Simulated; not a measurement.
# F6CrTl2, LDA: a self-consistent calculation at fixed positions

Program: an electronic-structure code (development build), plane waves with its own PAW datasets. The cell is a known structure type with other elements put in, at an estimated volume. It was generated, and needn't be a real material.

## Input

Lengths are in Å, energies in eV and positions fractional. Keys for the starting density, mixing and convergence are left out.

```yaml
crystal:
  lattice:
    - [0.0, 4.02092, 4.02092]
    - [4.02092, 0.0, 4.02092]
    - [4.02092, 4.02092, 0.0]
  atoms:
    - { symbol: F, position: [0.798, 0.202, 0.202] }
    - { symbol: F, position: [0.202, 0.798, 0.202] }
    - { symbol: F, position: [0.202, 0.798, 0.798] }
    - { symbol: F, position: [0.798, 0.202, 0.798] }
    - { symbol: F, position: [0.202, 0.202, 0.798] }
    - { symbol: F, position: [0.798, 0.798, 0.202] }
    - { symbol: Cr, position: [0.0, 0.0, 0.0] }
    - { symbol: Tl, position: [0.25, 0.25, 0.25] }
    - { symbol: Tl, position: [0.75, 0.75, 0.75] }
kpoints:
  mp_grid: { grid: [4, 4, 4], shift: [0.0, 0.0, 0.0] }
magnetization:
  spin_polarized: true
  magnetic_field: 4.34
scf:
  occupations: { method: gaussian, width: 0.2081 }
hamiltonian:
  pseudopotentials: { kind: paw }
  xc: lda
basis:
  ecutwfc: 420
```

## Result

- Free energy: -30378.0046 eV per cell, -3375.3338 eV per atom (its zero depends on the PAW datasets)
- Energy extrapolated to zero smearing: -30377.9491 eV per cell
- Valence electrons: 82
- k-points at the start of the run: 8
- Spin: collinear
- Total spin moment of the cell: about 2.0 μB

Electrons near each atom are the smooth valence density's integral over a sphere (radii in Å: F 0.96, Cr 1.40, Tl 1.40). The spheres may overlap, only waves up to 11 Å⁻¹ are summed, and the values aren't ionic charges. The spin moments are the program's own, from other spheres that don't overlap.

| Atom | Electrons | Spin moment, μB |
|---|---|---|
| F 1 | 6.85 | 0.02 |
| F 2 | 6.85 | 0.02 |
| F 3 | 6.85 | 0.02 |
| F 4 | 6.85 | 0.02 |
| F 5 | 6.85 | 0.02 |
| F 6 | 6.85 | 0.02 |
| Cr 7 | 20.14 | 1.32 |
| Tl 8 | 11.12 | 0.01 |
| Tl 9 | 11.12 | 0.01 |

Long-wave Fourier components of the smooth valence density, as its integral over the cell times exp(-iG·r), in electrons:

| h k l | d, Å | Re | Im |
|---|---|---|---|
| 0 0 1 | 4.643 | 22.6 | 0.00 |
| 0 1 0 | 4.643 | 22.6 | 0.00 |
| 1 0 0 | 4.643 | 22.6 | 0.00 |
| 1 1 1 | 4.643 | 22.6 | 0.00 |
| 0 1 1 | 4.021 | 7.50 | 0.00 |
| 1 0 1 | 4.021 | 7.50 | 0.00 |
| 1 1 0 | 4.021 | 7.50 | 0.00 |
| 0 1 -1 | 2.843 | 15.1 | 0.00 |
| 1 0 -1 | 2.843 | 15.1 | 0.00 |
| 1 1 2 | 2.843 | 15.1 | 0.00 |
| 1 2 1 | 2.843 | 15.1 | 0.00 |
| 1 -1 0 | 2.843 | 15.1 | 0.00 |
| 2 1 1 | 2.843 | 15.1 | 0.00 |
| 0 1 2 | 2.425 | 6.09 | 0.00 |

This state isn't known to be the ground state.
